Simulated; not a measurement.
# Be7Cu7, a composed functional +U: a self-consistent calculation at fixed positions

Program: an electronic-structure code (development build), plane waves with its own PAW datasets. The cell is a slab in vacuum. It was generated, and needn't be a real material.

## Input

Lengths are in Å, energies in eV and positions fractional. Keys for the starting density, mixing and convergence are left out.

```yaml
crystal:
  lattice:
    - [3.938565, 0.0, 0.0]
    - [-0.022612, -2.791045, 0.0]
    - [0.0, 0.0, 23.444944]
  atoms:
    - { symbol: Be, position: [0.752404, 0.020936, 0.042347] }
    - { symbol: Be, position: [0.246936, 0.000238, 0.127457] }
    - { symbol: Be, position: [0.744161, 0.002666, 0.211732] }
    - { symbol: Be, position: [0.224538, 0.026237, 0.295458] }
    - { symbol: Be, position: [0.732189, 0.031638, 0.379781] }
    - { symbol: Be, position: [0.225283, 0.040849, 0.463907] }
    - { symbol: Be, position: [0.71363, 0.039955, 0.548467] }
    - { symbol: Cu, position: [0.252803, 0.497727, 0.040538] }
    - { symbol: Cu, position: [0.734994, 0.512757, 0.125865] }
    - { symbol: Cu, position: [0.241697, 0.527576, 0.210332] }
    - { symbol: Cu, position: [0.743037, 0.536366, 0.294017] }
    - { symbol: Cu, position: [0.234739, 0.53581, 0.379938] }
    - { symbol: Cu, position: [0.710578, 0.548013, 0.464317] }
    - { symbol: Cu, position: [0.218465, 0.549963, 0.547195] }
kpoints:
  mp_grid: { grid: [5, 6, 1], shift: [0.5, 0.5, 0.0] }
magnetization:
  spin_polarized: false
scf:
  occupations: { method: fermi_dirac, width: 0.0965 }
  lower_state_search: "off"
hamiltonian:
  pseudopotentials: { kind: paw }
  xc: { exchange: { rpbe: 0.8, rpw86: 0.2 }, correlation: lyp }
  hubbard:
    projectors: all-electron-ortho-atomic
    sites: [{ species: Cu, l: d, u_eff: 1.14 }]
basis:
  ecutwfc: 420
```

## Result

- Free energy: -47100.6820 eV per cell, -3364.3344 eV per atom (its zero depends on the PAW datasets)
- Energy extrapolated to zero smearing: -47100.6026 eV per cell
- Valence electrons: 147
- k-points at the start of the run: 15
- Spin: not polarised

Electrons near each atom are the smooth valence density's integral over a sphere (radii in Å: Be 1.31, Cu 1.40). The spheres may overlap, only waves up to 11 Å⁻¹ are summed, and the values aren't ionic charges.

| Atom | Electrons |
|---|---|
| Be 1 | 1.72 |
| Be 2 | 1.92 |
| Be 3 | 1.95 |
| Be 4 | 1.94 |
| Be 5 | 1.92 |
| Be 6 | 1.94 |
| Be 7 | 1.72 |
| Cu 8 | 18.47 |
| Cu 9 | 18.66 |
| Cu 10 | 18.68 |
| Cu 11 | 18.68 |
| Cu 12 | 18.67 |
| Cu 13 | 18.69 |
| Cu 14 | 18.51 |

Eigenvalues of the Hubbard occupation matrices (for one spin):

- Cu 8 3d: 0.97 0.98 0.98 0.99 0.99
- Cu 9 3d: 0.98 0.98 0.98 0.99 0.99
- Cu 10 3d: 0.98 0.98 0.98 0.98 0.99
- Cu 11 3d: 0.98 0.98 0.98 0.98 0.99
- Cu 12 3d: 0.98 0.98 0.98 0.98 0.99
- Cu 13 3d: 0.98 0.98 0.98 0.98 0.99
- Cu 14 3d: 0.98 0.98 0.98 0.99 0.99

Long-wave Fourier components of the smooth valence density, as the integral over the cell of the density times exp(-iG·r), in electrons:

| h k l | d, Å | Re | Im |
|---|---|---|---|
| 0 0 1 | 23.445 | -21.2 | -73.2 |
| 0 0 2 | 11.723 | 18.8 | -11.6 |
| 0 0 3 | 7.815 | -14.1 | -11.8 |
| 0 0 4 | 5.861 | 9.80 | -17.2 |
| 0 0 5 | 4.689 | -2.71 | -0.91 |
| 1 0 0 | 3.938 | -0.92 | -15.4 |
| 0 0 6 | 3.908 | -1.42 | -16.8 |
| 1 0 1 | 3.884 | 2.97 | 0.59 |
| 1 0 -1 | 3.884 | -5.23 | -2.61 |
| 1 0 2 | 3.733 | -8.35 | -13.8 |
| 1 0 -2 | 3.733 | 5.70 | -12.0 |
| 1 0 3 | 3.517 | 11.6 | -6.88 |
| 1 0 -3 | 3.517 | -7.79 | -16.6 |
| 0 0 7 | 3.349 | 6.47 | -1.72 |

This state isn't known to be the ground state.
